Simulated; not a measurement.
# Al3Tb2Ge2Ni, PBE: a self-consistent calculation at fixed positions

Program: an electronic-structure code (development build), plane waves with its own PAW datasets. The cell is a crystal's, with a point defect. It was generated, and needn't be a real material.

## Input

Lengths are in Å, energies in eV and positions fractional. Keys for the starting density, mixing and convergence are left out.

```yaml
crystal:
  lattice:
    - [-0.029419, 4.130936, 0.063052]
    - [4.21053, -0.029419, 0.022754]
    - [2.037327, 1.903264, -9.574307]
  atoms:
    - { symbol: Al, position: [0.058299, 0.569277, 0.864095] }
    - { symbol: Al, position: [0.565038, 0.061582, 0.867511] }
    - { symbol: Al, position: [0.934402, 0.425921, 0.141163] }
    - { symbol: Tb, position: [0.1888, 0.190702, 0.628223] }
    - { symbol: Tb, position: [0.809965, 0.806457, 0.378107] }
    - { symbol: Ge, position: [0.345726, 0.34819, 0.322776] }
    - { symbol: Ge, position: [0.678874, 0.673773, 0.669154] }
    - { symbol: Ni, position: [0.988629, 0.024793, 0.003885] }
kpoints:
  mp_grid: { grid: [5, 5, 2], shift: [0.5, 0.0, 0.5] }
magnetization:
  spin_polarized: false
scf:
  occupations: { method: fermi_dirac }
  lower_state_search: "off"
hamiltonian:
  pseudopotentials: { kind: paw }
  xc: pbe
basis:
  ecutwfc: 420
```

## Result

- Free energy: -35923.0788 eV per cell, -4490.3848 eV per atom (its zero depends on the PAW datasets)
- Energy extrapolated to zero smearing: -35922.2473 eV per cell
- Valence electrons: 93
- k-points at the start of the run: 25
- Spin: not polarised

Electrons near each atom are the smooth valence density's integral over a sphere (radii in Å: Al 1.40, Tb 1.40, Ge 1.40, Ni 1.38). The spheres may overlap, only waves up to 11 Å⁻¹ are summed, and the values aren't ionic charges.

| Atom | Electrons |
|---|---|
| Al 1 | 2.19 |
| Al 2 | 2.10 |
| Al 3 | 2.11 |
| Tb 4 | 16.96 |
| Tb 5 | 16.91 |
| Ge 6 | 13.02 |
| Ge 7 | 13.11 |
| Ni 8 | 17.77 |

Long-wave Fourier components of the smooth valence density, as its integral over the cell times exp(-iG·r), in electrons:

| h k l | d, Å | Re | Im |
|---|---|---|---|
| 0 0 1 | 9.613 | -15.2 | 1.57 |
| 0 0 2 | 4.807 | 1.78 | 0.08 |
| 0 1 0 | 4.122 | 12.6 | -2.02 |
| 0 1 1 | 4.103 | 14.1 | -1.86 |
| 1 0 0 | 4.063 | 15.7 | 2.47 |
| 1 0 1 | 4.012 | 15.4 | 0.79 |
| 0 1 -1 | 3.537 | 11.6 | -5.47 |
| 1 0 -1 | 3.521 | 12.0 | -0.57 |
| 0 1 2 | 3.501 | 10.9 | -1.81 |
| 1 0 2 | 3.424 | 11.7 | -0.02 |
| 0 0 3 | 3.204 | 49.6 | -0.15 |
| 1 -1 0 | 2.969 | 54.0 | 2.81 |
| 1 1 1 | 2.927 | 53.7 | -4.00 |
| 1 0 -2 | 2.858 | 25.7 | 3.74 |

This state isn't known to be the ground state.
